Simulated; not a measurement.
# LuN, HSE06: a self-consistent calculation at fixed positions

Program: an electronic-structure code (development build), plane waves with its own PAW datasets. The cell is strained, with displaced atoms. It was generated, and needn't be a real material.

## Input

Lengths are in Å, energies in eV and positions fractional. Keys for the starting density, mixing and convergence are left out.

```yaml
crystal:
  lattice:
    - [0.029345, 2.438108, 2.446488]
    - [2.458026, 0.044644, 2.431189]
    - [2.437687, 2.402469, 0.064984]
  atoms:
    - { symbol: Lu, position: [0.998538, 0.027025, 0.974141] }
    - { symbol: "N", position: [0.513665, 0.560433, 0.444818] }
kpoints:
  mp_grid: { grid: [4, 4, 4], shift: [0, 0, 0] }
magnetization:
  spin_polarized: false
scf:
  occupations: { method: cold, width: 0.1155 }
hamiltonian:
  pseudopotentials: { kind: paw }
  xc: hse06
basis:
  ecutwfc: 420
```

## Result

The hybrid ran on the mesh above. Its free energy and density were then corrected to a 6×6×7 mesh, by adding the change that a PBE run showed between the two meshes.

- Free energy: -15119.7056 eV per cell, -7559.8528 eV per atom (its zero depends on the PAW datasets)
- Valence electrons: 30
- k-points at the start of the run: 36
- Spin: not polarised

Electrons near each atom are the smooth valence density's integral over a sphere (radii in Å: Lu 1.40, N 1.02). The spheres may overlap, only waves up to 11 Å⁻¹ are summed, and the values aren't ionic charges.

| Atom | Electrons |
|---|---|
| Lu 1 | 23.01 |
| N 2 | 4.88 |

Long-wave Fourier components of the smooth valence density, as its integral over the cell times exp(-iG·r), in electrons:

| h k l | d, Å | Re | Im |
|---|---|---|---|
| 1 1 1 | 2.839 | 13.3 | 0.43 |
| 1 0 0 | 2.794 | 13.2 | 0.44 |
| 0 1 0 | 2.769 | 13.1 | -1.55 |
| 0 0 1 | 2.739 | 13.0 | 1.53 |
| 0 1 1 | 2.433 | 17.9 | -0.21 |
| 1 1 0 | 2.405 | 17.2 | -3.66 |
| 1 0 1 | 2.397 | 17.3 | 3.26 |
| 1 2 1 | 1.728 | 11.7 | -2.47 |
| 2 1 1 | 1.727 | 12.0 | -0.18 |
| 1 1 2 | 1.710 | 11.7 | 2.03 |
| 1 -1 0 | 1.705 | 11.6 | 2.26 |
| 1 0 -1 | 1.693 | 11.4 | -2.16 |
| 0 1 -1 | 1.670 | 10.5 | -4.18 |
| 1 2 2 | 1.478 | 7.48 | 0.09 |

This state isn't known to be the ground state.
